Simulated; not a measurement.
# Bi2I6, PBE: a self-consistent calculation at fixed positions

Program: an electronic-structure code (development build), plane waves with its own PAW datasets. The cell matches entry 8104287 of the Crystallography Open Database, at 1.036 times its volume per atom.

## Input

Lengths are in Å, energies in eV and positions fractional. Keys for the starting density, mixing and convergence are left out.

```yaml
crystal:
  lattice:
    - [3.802555, 6.586211, 0.0]
    - [-3.802555, 6.586211, 0.0]
    - [0.0, -4.390807, 6.987877]
  atoms:
    - { symbol: Bi, position: [0.1667, 0.1667, 0.5001] }
    - { symbol: Bi, position: [0.8333, 0.8333, 0.4999] }
    - { symbol: I, position: [0.422, 0.0785, 0.2415] }
    - { symbol: I, position: [0.741, 0.422, 0.2415] }
    - { symbol: I, position: [0.0785, 0.741, 0.2415] }
    - { symbol: I, position: [0.578, 0.9215, 0.7585] }
    - { symbol: I, position: [0.259, 0.578, 0.7585] }
    - { symbol: I, position: [0.9215, 0.259, 0.7585] }
kpoints:
  mp_grid: { grid: [3, 3, 3], shift: [0.0, 0.0, 0.0] }
magnetization:
  spin_polarized: false
scf:
  occupations: { method: fermi_dirac, width: 0.01 }
  lower_state_search: "off"
hamiltonian:
  pseudopotentials: { kind: paw }
  xc: pbe
basis:
  ecutwfc: 420
```

## Result

- Free energy: -69874.2941 eV per cell, -8734.2868 eV per atom (its zero depends on the PAW datasets)
- Energy extrapolated to zero smearing: -69874.2941 eV per cell
- Valence electrons: 132
- k-points at the start of the run: 6
- Spin: not polarised

Electrons near each atom are the smooth valence density's integral over a sphere (radii in Å: Bi 1.40, I 1.40). The spheres may overlap, only waves up to 11 Å⁻¹ are summed, and the values aren't ionic charges.

| Atom | Electrons |
|---|---|
| Bi 1 | 12.57 |
| Bi 2 | 12.57 |
| I 3 | 15.05 |
| I 4 | 15.05 |
| I 5 | 15.05 |
| I 6 | 15.05 |
| I 7 | 15.05 |
| I 8 | 15.05 |

Long-wave Fourier components of the smooth valence density, as its integral over the cell times exp(-iG·r), in electrons:

| h k l | d, Å | Re | Im |
|---|---|---|---|
| 0 0 1 | 6.988 | -20.9 | 0.00 |
| 1 0 0 | 6.283 | 10.7 | 0.00 |
| 0 1 0 | 6.283 | 10.7 | 0.00 |
| 1 1 -1 | 6.283 | 10.7 | 0.00 |
| 0 1 -1 | 5.577 | -13.5 | 0.00 |
| 1 0 -1 | 5.577 | -13.5 | 0.00 |
| 1 1 0 | 5.577 | -13.5 | 0.00 |
| 0 1 1 | 4.101 | -8.70 | 0.00 |
| 1 0 1 | 4.101 | -8.70 | 0.00 |
| 1 1 -2 | 4.101 | -8.70 | 0.00 |
| 1 -1 0 | 3.803 | -16.8 | 0.00 |
| 2 1 -1 | 3.803 | -16.8 | 0.00 |
| 1 2 -1 | 3.803 | -16.8 | 0.00 |
| 0 1 -2 | 3.537 | 10.2 | 0.00 |

This state isn't known to be the ground state.
